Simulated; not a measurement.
# Zr2Os2, r2SCAN: a self-consistent calculation at fixed positions

Program: an electronic-structure code (development build), plane waves with its own PAW datasets. The cell is disordered. It was generated, and needn't be a real material.

## Input

Lengths are in Å, energies in eV and positions fractional. Keys for the starting density, mixing and convergence are left out.

```yaml
crystal:
  lattice:
    - [3.761737, 0.109016, 0.009104]
    - [0.241976, 3.871252, -0.093417]
    - [-0.628092, 0.256409, 5.059826]
  atoms:
    - { symbol: Zr, position: [0.709104, 0.534858, 0.947511] }
    - { symbol: Zr, position: [0.132208, 0.590061, 0.457288] }
    - { symbol: Os, position: [0.612287, 0.048094, 0.576569] }
    - { symbol: Os, position: [0.168859, 0.007175, 0.897725] }
kpoints:
  mp_grid: { grid: [5, 5, 4], shift: [0.0, 0.0, 0.5] }
magnetization:
  spin_polarized: false
scf:
  occupations: { method: fermi_dirac }
  lower_state_search: "off"
hamiltonian:
  pseudopotentials: { kind: paw }
  xc: r2scan
basis:
  ecutwfc: 500
```

## Result

- Free energy: -31184.0295 eV per cell, -7796.0074 eV per atom (its zero depends on the PAW datasets)
- Energy extrapolated to zero smearing: -31183.9569 eV per cell
- Valence electrons: 56
- k-points at the start of the run: 50
- Spin: not polarised

Electrons near each atom are the smooth valence density's integral over a sphere (radii in Å: Zr 1.40, Os 1.40). The spheres may overlap, only waves up to 11 Å⁻¹ are summed, and the values aren't ionic charges.

| Atom | Electrons |
|---|---|
| Zr 1 | 10.45 |
| Zr 2 | 10.26 |
| Os 3 | 15.28 |
| Os 4 | 15.25 |

Long-wave Fourier components of the smooth valence density, as its integral over the cell times exp(-iG·r), in electrons:

| h k l | d, Å | Re | Im |
|---|---|---|---|
| 0 0 1 | 5.066 | -1.28 | 14.4 |
| 0 1 0 | 3.862 | 8.21 | 1.93 |
| 1 0 0 | 3.720 | 0.08 | -0.81 |
| 1 0 -1 | 3.189 | 5.86 | 0.21 |
| 0 1 1 | 3.116 | 0.83 | 9.44 |
| 0 1 -1 | 3.028 | -3.00 | -8.72 |
| 1 0 1 | 2.839 | 3.38 | -3.92 |
| 1 1 0 | 2.815 | -1.40 | -0.47 |
| 1 -1 0 | 2.562 | -5.36 | -6.42 |
| 1 1 -1 | 2.537 | 3.30 | -20.3 |
| 0 0 2 | 2.533 | 14.2 | 6.37 |
| 1 1 1 | 2.390 | 10.1 | -17.8 |
| 1 -1 -1 | 2.387 | 10.4 | -12.7 |
| 1 0 -2 | 2.223 | -7.92 | -6.23 |

This state isn't known to be the ground state.
